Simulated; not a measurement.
# IS3Mo4Sb2, PBE: a self-consistent calculation at fixed positions

Program: an electronic-structure code (development build), plane waves with its own PAW datasets. The cell is a crystal's, with a point defect. It was generated, and needn't be a real material.

## Input

Lengths are in Å, energies in eV and positions fractional. Keys for the starting density, mixing and convergence are left out.

```yaml
crystal:
  lattice:
    - [6.655463, -0.187509, -0.099495]
    - [-0.091672, 3.260941, -0.113812]
    - [-2.684791, -0.250727, 9.733428]
  atoms:
    - { symbol: I, position: [0.286618, 0.258847, 0.987356] }
    - { symbol: S, position: [0.724912, 0.724222, 0.004783] }
    - { symbol: Mo, position: [0.668627, 0.279995, 0.484947] }
    - { symbol: Mo, position: [0.325403, 0.715126, 0.517215] }
    - { symbol: Sb, position: [0.007578, 0.268408, 0.335322] }
    - { symbol: Sb, position: [0.009476, 0.725617, 0.650502] }
    - { symbol: S, position: [0.512591, 0.258106, 0.689496] }
    - { symbol: S, position: [0.469028, 0.735329, 0.309621] }
    - { symbol: Mo, position: [0.886865, 0.254147, 0.887825] }
    - { symbol: Mo, position: [0.103983, 0.744337, 0.116268] }
kpoints:
  mp_grid: { grid: [3, 6, 2], shift: [0.5, 0.5, 0.0] }
magnetization:
  spin_polarized: false
scf:
  occupations: { method: fermi_dirac }
  lower_state_search: "off"
hamiltonian:
  pseudopotentials: { kind: paw }
  xc: pbe
basis:
  ecutwfc: 420
```

## Result

- Free energy: -43014.0560 eV per cell, -4301.4056 eV per atom (its zero depends on the PAW datasets)
- Energy extrapolated to zero smearing: -43013.9761 eV per cell
- Valence electrons: 121
- k-points at the start of the run: 18
- Spin: not polarised

Electrons near each atom are the smooth valence density's integral over a sphere (radii in Å: I 1.40, S 1.32, Mo 1.40, Sb 1.40). The spheres may overlap, only waves up to 11 Å⁻¹ are summed, and the values aren't ionic charges.

| Atom | Electrons |
|---|---|
| I 1 | 15.32 |
| S 2 | 5.43 |
| Mo 3 | 12.57 |
| Mo 4 | 12.70 |
| Sb 5 | 13.16 |
| Sb 6 | 13.15 |
| S 7 | 5.40 |
| S 8 | 5.40 |
| Mo 9 | 12.67 |
| Mo 10 | 12.76 |

Long-wave Fourier components of the smooth valence density, as its integral over the cell times exp(-iG·r), in electrons:

| h k l | d, Å | Re | Im |
|---|---|---|---|
| 0 0 1 | 9.675 | -4.41 | 0.31 |
| 1 0 0 | 6.377 | 19.4 | -11.1 |
| 1 0 -1 | 6.190 | 18.2 | -6.21 |
| 0 0 2 | 4.837 | 26.3 | 0.60 |
| 1 0 1 | 4.743 | 2.58 | -8.51 |
| 1 0 -2 | 4.519 | -0.25 | -5.88 |
| 1 0 2 | 3.416 | -23.9 | -8.03 |
| 2 0 -1 | 3.320 | -2.19 | 7.09 |
| 1 0 -3 | 3.275 | 12.1 | -10.2 |
| 0 1 0 | 3.251 | -7.98 | -7.86 |
| 0 0 3 | 3.225 | 12.1 | 5.44 |
| 2 0 0 | 3.188 | 6.18 | 2.25 |
| 0 1 -1 | 3.149 | 3.67 | -8.22 |
| 2 0 -2 | 3.095 | -16.1 | 6.73 |

This state isn't known to be the ground state.
